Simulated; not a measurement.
# Fe2B2Tm, PBE: a self-consistent calculation at fixed positions

Program: an electronic-structure code (development build), plane waves with its own PAW datasets. The cell is strained, with displaced atoms. It was generated, and needn't be a real material.

## Input

Lengths are in Å, energies in eV and positions fractional. Keys for the starting density, mixing and convergence are left out.

```yaml
crystal:
  lattice:
    - [-0.069559, 3.481522, -0.037419]
    - [3.68091, -0.069559, -0.09685]
    - [1.934671, 1.75582, -4.924331]
  atoms:
    - { symbol: Fe, position: [0.751454, 0.228454, 0.502822] }
    - { symbol: Fe, position: [0.233477, 0.716875, 0.506809] }
    - { symbol: B, position: [0.421665, 0.360643, 0.253871] }
    - { symbol: B, position: [0.624554, 0.639782, 0.713604] }
    - { symbol: Tm, position: [0.984825, 0.024928, 0.983102] }
kpoints:
  mp_grid: { grid: [6, 5, 4], shift: [0.5, 0.5, 0.0] }
magnetization:
  spin_polarized: false
scf:
  occupations: { method: fermi_dirac }
  lower_state_search: "off"
hamiltonian:
  pseudopotentials: { kind: paw }
  xc: pbe
basis:
  ecutwfc: 420
```

## Result

- Free energy: -22185.2125 eV per cell, -4437.0425 eV per atom (its zero depends on the PAW datasets)
- Energy extrapolated to zero smearing: -22184.9582 eV per cell
- Valence electrons: 61
- k-points at the start of the run: 60
- Spin: not polarised

Electrons near each atom are the smooth valence density's integral over a sphere (radii in Å: Fe 1.40, B 1.15, Tm 1.40). The spheres may overlap, only waves up to 11 Å⁻¹ are summed, and the values aren't ionic charges.

| Atom | Electrons |
|---|---|
| Fe 1 | 16.31 |
| Fe 2 | 16.32 |
| B 3 | 2.77 |
| B 4 | 2.99 |
| Tm 5 | 20.94 |

Long-wave Fourier components of the smooth valence density, as its integral over the cell times exp(-iG·r), in electrons:

| h k l | d, Å | Re | Im |
|---|---|---|---|
| 0 0 1 | 4.851 | -9.15 | 2.86 |
| 0 1 1 | 3.499 | 15.3 | -1.04 |
| 0 1 0 | 3.377 | 13.6 | -2.77 |
| 1 0 1 | 3.299 | 13.7 | 3.38 |
| 1 0 0 | 3.252 | 15.3 | 2.03 |
| 1 -1 0 | 2.578 | -4.74 | 5.86 |
| 0 1 2 | 2.495 | 15.3 | 1.07 |
| 1 1 1 | 2.478 | -3.99 | -3.27 |
| 0 0 2 | 2.426 | 31.3 | 1.27 |
| 1 0 2 | 2.396 | 15.2 | 4.18 |
| 0 1 -1 | 2.366 | 15.3 | -3.44 |
| 1 0 -1 | 2.342 | 13.1 | -0.53 |
| 1 -1 -1 | 2.296 | 32.0 | 0.07 |
| 1 -1 1 | 2.257 | 30.0 | 1.69 |

This state isn't known to be the ground state.
